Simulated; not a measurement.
# H4In2Ge4, r2SCAN: a self-consistent calculation at fixed positions

Program: an electronic-structure code (development build), plane waves with its own PAW datasets. The cell is a known structure type with other elements put in, at an estimated volume. It was generated, and needn't be a real material.

## Input

Lengths are in Å, energies in eV and positions fractional. Keys for the starting density, mixing and convergence are left out.

```yaml
crystal:
  lattice:
    - [6.25394, 0.0, 0.0]
    - [0.0, 6.25394, 0.0]
    - [0.0, 0.0, 3.604064]
  atoms:
    - { symbol: H, position: [0.17858, 0.67858, 0.5] }
    - { symbol: H, position: [0.32142, 0.17858, 0.5] }
    - { symbol: H, position: [0.82142, 0.32142, 0.5] }
    - { symbol: H, position: [0.67858, 0.82142, 0.5] }
    - { symbol: In, position: [0.0, 0.0, 0.0] }
    - { symbol: In, position: [0.5, 0.5, 0.0] }
    - { symbol: Ge, position: [0.37909, 0.87909, 0.0] }
    - { symbol: Ge, position: [0.12091, 0.37909, 0.0] }
    - { symbol: Ge, position: [0.62091, 0.12091, 0.0] }
    - { symbol: Ge, position: [0.87909, 0.62091, 0.0] }
kpoints:
  mp_grid: { grid: [3, 3, 5], shift: [0.5, 0.5, 0.5] }
magnetization:
  spin_polarized: false
scf:
  occupations: { method: gaussian, width: 0.0181 }
  lower_state_search: "off"
hamiltonian:
  pseudopotentials: { kind: paw }
  xc: r2scan
basis:
  ecutwfc: 500
```

## Result

- Free energy: -28488.0094 eV per cell, -2848.8009 eV per atom (its zero depends on the PAW datasets)
- Energy extrapolated to zero smearing: -28488.0089 eV per cell
- Valence electrons: 86
- k-points at the start of the run: 9
- Spin: not polarised

Electrons near each atom are the smooth valence density's integral over a sphere (radii in Å: H 0.66, In 1.40, Ge 1.40). The spheres may overlap, only waves up to 11 Å⁻¹ are summed, and the values aren't ionic charges.

| Atom | Electrons |
|---|---|
| H 1 | 0.51 |
| H 2 | 0.51 |
| H 3 | 0.51 |
| H 4 | 0.51 |
| In 5 | 11.80 |
| In 6 | 11.80 |
| Ge 7 | 13.19 |
| Ge 8 | 13.19 |
| Ge 9 | 13.19 |
| Ge 10 | 13.19 |

Long-wave Fourier components of the smooth valence density, as its integral over the cell times exp(-iG·r), in electrons:

| h k l | d, Å | Re | Im |
|---|---|---|---|
| 1 1 0 | 4.422 | -5.30 | 0.00 |
| 1 -1 0 | 4.422 | -5.30 | 0.00 |
| 0 0 1 | 3.604 | 57.0 | 0.00 |
| 0 2 0 | 3.127 | 15.8 | 0.00 |
| 2 0 0 | 3.127 | 15.8 | 0.00 |
| 1 2 0 | 2.797 | 23.7 | 0.00 |
| 1 -2 0 | 2.797 | -23.7 | 0.00 |
| 2 1 0 | 2.797 | -23.7 | 0.00 |
| 2 -1 0 | 2.797 | 23.7 | 0.00 |
| 1 1 1 | 2.794 | -4.79 | 0.00 |
| 1 1 -1 | 2.794 | -4.79 | 0.00 |
| 1 -1 1 | 2.794 | -4.79 | 0.00 |
| 1 -1 -1 | 2.794 | -4.79 | 0.00 |
| 0 2 1 | 2.362 | 14.9 | 0.00 |

This state isn't known to be the ground state.
